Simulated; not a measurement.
# Na4Mg2Sn2, r2SCAN: a self-consistent calculation at fixed positions

Program: an electronic-structure code (development build), plane waves with its own PAW datasets. The cell is a slab in vacuum. It was generated, and needn't be a real material.

## Input

Lengths are in Å, energies in eV and positions fractional. Keys for the starting density, mixing and convergence are left out.

```yaml
crystal:
  lattice:
    - [5.287499, 0.0, 0.0]
    - [2.632885, 4.45286, 0.0]
    - [0.0, 0.0, 25.2690334]
  atoms:
    - { symbol: Na, position: [0.69325, 0.704646, 0.47362585] }
    - { symbol: Na, position: [0.331736, 0.400416, 0.6636199] }
    - { symbol: Na, position: [0.714805, 0.721083, 0.60133706] }
    - { symbol: Na, position: [0.306799, 0.34704, 0.40384331] }
    - { symbol: Mg, position: [0.975299, 0.003883, 0.34985845] }
    - { symbol: Mg, position: [0.059679, 0.028542, 0.53940606] }
    - { symbol: Sn, position: [0.647204, 0.704452, 0.3363801] }
    - { symbol: Sn, position: [0.345138, 0.373974, 0.54108498] }
kpoints:
  mp_grid: { grid: [4, 4, 1], shift: [0.5, 0.5, 0.0] }
magnetization:
  spin_polarized: false
scf:
  occupations: { method: fermi_dirac }
  lower_state_search: "off"
hamiltonian:
  pseudopotentials: { kind: paw }
  xc: r2scan
efield:
  axis: 3
  dipole_correction: true
basis:
  ecutwfc: 500
```

## Result

- Free energy: -21884.3321 eV per cell, -2735.5415 eV per atom (its zero depends on the PAW datasets)
- Energy extrapolated to zero smearing: -21884.2571 eV per cell
- Valence electrons: 84
- k-points at the start of the run: 8
- Spin: not polarised

Electrons near each atom are the smooth valence density's integral over a sphere (radii in Å: Na 1.40, Mg 1.40, Sn 1.40). The spheres may overlap, only waves up to 11 Å⁻¹ are summed, and the values aren't ionic charges.

| Atom | Electrons |
|---|---|
| Na 1 | 8.23 |
| Na 2 | 8.20 |
| Na 3 | 8.24 |
| Na 4 | 8.24 |
| Mg 5 | 8.75 |
| Mg 6 | 8.77 |
| Sn 7 | 12.16 |
| Sn 8 | 12.28 |

Long-wave Fourier components of the smooth valence density, as its integral over the cell times exp(-iG·r), in electrons:

| h k l | d, Å | Re | Im |
|---|---|---|---|
| 0 0 1 | 25.269 | -64.0 | -7.57 |
| 0 0 2 | 12.634 | 20.9 | 4.82 |
| 0 0 3 | 8.423 | 11.5 | 8.06 |
| 0 0 4 | 6.317 | -14.1 | -20.9 |
| 0 0 5 | 5.054 | -3.33 | 23.8 |
| 1 0 0 | 4.551 | -7.56 | -1.31 |
| 1 1 0 | 4.542 | -11.6 | 5.01 |
| 1 0 1 | 4.479 | 14.9 | -0.15 |
| 1 0 -1 | 4.479 | -4.60 | 5.53 |
| 1 1 1 | 4.470 | -0.58 | -5.69 |
| 1 1 -1 | 4.470 | 19.3 | -3.13 |
| 0 1 0 | 4.453 | -8.30 | 4.99 |
| 0 1 1 | 4.385 | 14.0 | -9.19 |
| 0 1 -1 | 4.385 | -1.75 | 4.99 |

This state isn't known to be the ground state.
